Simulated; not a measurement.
# Y4Rh3, PBE: a self-consistent calculation at fixed positions

Program: an electronic-structure code (development build), plane waves with its own PAW datasets. The cell is a crystal's, with a point defect. It was generated, and needn't be a real material.

## Input

Lengths are in Å, energies in eV and positions fractional. Keys for the starting density, mixing and convergence are left out.

```yaml
crystal:
  lattice:
    - [6.812222, 3.402464, -0.018187]
    - [-7.1e-05, 6.80507, -0.007654]
    - [-0.00718, -0.003827, 3.425755]
  atoms:
    - { symbol: "Y", position: [0.244665, 0.127853, 0.512967] }
    - { symbol: "Y", position: [0.247491, 0.618304, 0.503014] }
    - { symbol: "Y", position: [0.75017, 0.389009, 0.502458] }
    - { symbol: "Y", position: [0.746306, 0.875335, 0.493166] }
    - { symbol: Rh, position: [0.995368, 0.996096, 0.992727] }
    - { symbol: Rh, position: [0.00187, 0.505989, 0.003926] }
    - { symbol: Rh, position: [0.498247, 0.241113, 0.993427] }
kpoints:
  mp_grid: { grid: [3, 3, 5], shift: [0.5, 0.5, 0.0] }
magnetization:
  spin_polarized: false
scf:
  occupations: { method: fermi_dirac }
  lower_state_search: "off"
hamiltonian:
  pseudopotentials: { kind: paw }
  xc: pbe
basis:
  ecutwfc: 420
```

## Result

- Free energy: -34608.1966 eV per cell, -4944.0281 eV per atom (its zero depends on the PAW datasets)
- Energy extrapolated to zero smearing: -34608.1234 eV per cell
- Valence electrons: 95
- k-points at the start of the run: 23
- Spin: not polarised

Electrons near each atom are the smooth valence density's integral over a sphere (radii in Å: Y 1.40, Rh 1.40). The spheres may overlap, only waves up to 11 Å⁻¹ are summed, and the values aren't ionic charges.

| Atom | Electrons |
|---|---|
| Y 1 | 8.96 |
| Y 2 | 8.98 |
| Y 3 | 8.93 |
| Y 4 | 8.98 |
| Rh 5 | 16.22 |
| Rh 6 | 16.29 |
| Rh 7 | 16.26 |

Long-wave Fourier components of the smooth valence density, as its integral over the cell times exp(-iG·r), in electrons:

| h k l | d, Å | Re | Im |
|---|---|---|---|
| 1 0 0 | 6.812 | 15.8 | 0.10 |
| 0 1 0 | 6.088 | -0.01 | -14.0 |
| 1 1 0 | 6.088 | -2.01 | 16.3 |
| 1 -1 0 | 3.778 | 0.10 | -12.8 |
| 2 1 0 | 3.777 | 1.69 | -11.3 |
| 0 0 1 | 3.426 | 11.7 | 1.19 |
| 2 0 0 | 3.406 | 11.6 | -0.16 |
| 1 2 0 | 3.402 | 11.6 | 1.71 |
| 1 0 -1 | 3.066 | 9.94 | 0.26 |
| 1 0 1 | 3.055 | 11.3 | -0.14 |
| 0 2 0 | 3.044 | 12.0 | -1.55 |
| 2 2 0 | 3.044 | 9.29 | -1.32 |
| 1 1 -1 | 2.990 | -0.15 | 11.1 |
| 0 1 -1 | 2.986 | 0.22 | -10.7 |

This state isn't known to be the ground state.
